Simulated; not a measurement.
# PLiS4Zn, r2SCAN: a self-consistent calculation at fixed positions

Program: an electronic-structure code (development build), plane waves with its own PAW datasets. The cell matches entry 1531663 of the Crystallography Open Database, at 1.050 times its volume per atom.

## Input

Lengths are in Å, energies in eV and positions fractional. Keys for the starting density, mixing and convergence are left out.

```yaml
crystal:
  lattice:
    - [0.0, 5.831552, 0.0]
    - [5.831552, 0.0, 0.0]
    - [2.915776, 2.915776, -4.529667]
  atoms:
    - { symbol: P, position: [0.75, 0.25, 0.5] }
    - { symbol: Li, position: [0.5, 0.5, 0.0] }
    - { symbol: S, position: [0.412, 0.9223, 0.7304] }
    - { symbol: S, position: [0.0777, 0.1424, 0.2696] }
    - { symbol: S, position: [0.8576, 0.3473, 0.7304] }
    - { symbol: S, position: [0.6527, 0.588, 0.2696] }
    - { symbol: Zn, position: [0.0, 0.0, 0.0] }
kpoints:
  mp_grid: { grid: [4, 4, 4], shift: [0.0, 0.0, 0.0] }
magnetization:
  spin_polarized: false
scf:
  occupations: { method: fermi_dirac }
  lower_state_search: "off"
hamiltonian:
  pseudopotentials: { kind: paw }
  xc: r2scan
basis:
  ecutwfc: 500
```

## Result

- Free energy: -7918.7256 eV per cell, -1131.2465 eV per atom (its zero depends on the PAW datasets)
- Energy extrapolated to zero smearing: -7918.7256 eV per cell
- Valence electrons: 44
- k-points at the start of the run: 14
- Spin: not polarised

Electrons near each atom are the smooth valence density's integral over a sphere (radii in Å: P 1.39, Li 1.40, S 1.32, Zn 1.40). The spheres may overlap, only waves up to 11 Å⁻¹ are summed, and the values aren't ionic charges.

| Atom | Electrons |
|---|---|
| P 1 | 5.39 |
| Li 2 | 2.79 |
| S 3 | 5.46 |
| S 4 | 5.46 |
| S 5 | 5.46 |
| S 6 | 5.46 |
| Zn 7 | 11.29 |

Long-wave Fourier components of the smooth valence density, as its integral over the cell times exp(-iG·r), in electrons:

| h k l | d, Å | Re | Im |
|---|---|---|---|
| 0 1 0 | 4.904 | 8.22 | -5.83 |
| 0 1 1 | 4.904 | 8.22 | 5.83 |
| 1 0 0 | 4.904 | 8.22 | 5.83 |
| 1 0 1 | 4.904 | 8.22 | -5.83 |
| 0 0 1 | 4.530 | 7.06 | 0.00 |
| 1 1 1 | 4.123 | 8.51 | 0.00 |
| 1 -1 0 | 4.123 | 8.51 | 0.00 |
| 1 1 0 | 3.049 | 12.0 | -10.2 |
| 1 1 2 | 3.049 | 12.0 | 10.2 |
| 1 -1 1 | 3.049 | 12.0 | -10.2 |
| 1 -1 -1 | 3.049 | 12.0 | 10.2 |
| 0 2 1 | 2.916 | 2.49 | 0.00 |
| 2 0 1 | 2.916 | 2.49 | 0.00 |
| 0 1 2 | 2.682 | 5.91 | -0.05 |

This state isn't known to be the ground state.
